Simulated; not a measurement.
# BaHo2CrO5, PBE +U: a self-consistent calculation at fixed positions

Program: an electronic-structure code (development build), plane waves with its own PAW datasets. The cell is a known structure type with other elements put in, at an estimated volume. It was generated, and needn't be a real material.

## Input

Lengths are in Å, energies in eV and positions fractional. Keys for the starting density, mixing and convergence are left out.

```yaml
crystal:
  lattice:
    - [0.0, 5.799059, 0.0]
    - [3.791212, 0.0, 0.0]
    - [1.895606, 2.89953, -5.712902]
  atoms:
    - { symbol: Ba, position: [0.0, 0.0, 0.0] }
    - { symbol: Ho, position: [0.7032, 0.2032, 0.5936], spin: 4.0 }
    - { symbol: Ho, position: [0.2968, 0.7968, 0.4064], spin: 4.0 }
    - { symbol: Cr, position: [0.5, 0.5, 0.0], spin: -3.0 }
    - { symbol: O, position: [0.112, 0.352, 0.296] }
    - { symbol: O, position: [0.592, 0.352, 0.296] }
    - { symbol: O, position: [0.888, 0.648, 0.704] }
    - { symbol: O, position: [0.408, 0.648, 0.704] }
    - { symbol: O, position: [0.5, 0.0, 0.0] }
kpoints:
  mp_grid: { grid: [4, 5, 3], shift: [0.0, 0.0, 0.0] }
magnetization:
  spin_polarized: true
scf:
  occupations: { method: fermi_dirac }
hamiltonian:
  pseudopotentials: { kind: paw }
  xc: pbe
  hubbard:
    sites:
      - { species: Cr, l: d, u_eff: 3.05 }
      - { species: Ho, l: f, u_eff: 6.03 }
    projectors: all-electron-ortho-atomic
basis:
  ecutwfc: 420
```

## Result

- Free energy: -34812.7423 eV per cell, -3868.0825 eV per atom (its zero depends on the PAW datasets)
- Energy extrapolated to zero smearing: -34812.7280 eV per cell
- Valence electrons: 96
- k-points at the start of the run: 31 (the crystal's symmetry wasn't imposed)
- Spin: collinear
- Total spin moment of the cell: about 4.1 μB

Electrons near each atom are the smooth valence density's integral over a sphere (radii in Å: Ba 1.40, Ho 1.40, Cr 1.40, O 0.95). The spheres may overlap, only waves up to 11 Å⁻¹ are summed, and the values aren't ionic charges. The spin moments are the program's own, from other spheres that don't overlap.

| Atom | Electrons | Spin moment, μB |
|---|---|---|
| Ba 1 | 7.38 | -0.01 |
| Ho 2 | 18.92 | 3.92 |
| Ho 3 | 18.92 | 3.92 |
| Cr 4 | 13.95 | -2.83 |
| O 5 | 5.67 | -0.02 |
| O 6 | 5.67 | -0.02 |
| O 7 | 5.67 | -0.02 |
| O 8 | 5.67 | -0.02 |
| O 9 | 5.85 | -0.03 |

Long-wave Fourier components of the smooth valence density, as its integral over the cell times exp(-iG·r), in electrons:

| h k l | d, Å | Re | Im |
|---|---|---|---|
| 0 0 1 | 5.713 | -11.4 | 0.00 |
| 1 0 1 | 5.171 | -21.9 | 0.00 |
| 1 0 0 | 5.171 | -21.9 | 0.00 |
| 0 1 0 | 3.598 | -4.19 | 0.00 |
| 0 1 1 | 3.598 | -4.19 | 0.00 |
| 1 0 2 | 3.183 | 12.1 | 0.00 |
| 1 0 -1 | 3.183 | 12.1 | 0.00 |
| 1 1 1 | 3.173 | -18.0 | 0.00 |
| 1 -1 0 | 3.173 | -18.0 | 0.00 |
| 2 0 1 | 2.900 | 25.3 | 0.00 |
| 0 0 2 | 2.857 | 11.9 | 0.00 |
| 1 1 2 | 2.774 | 28.4 | 0.00 |
| 1 -1 1 | 2.774 | 28.4 | 0.00 |
| 1 1 0 | 2.774 | 28.4 | 0.00 |

This state isn't known to be the ground state. An open f shell has many self-consistent states, and a run often ends in a higher one.
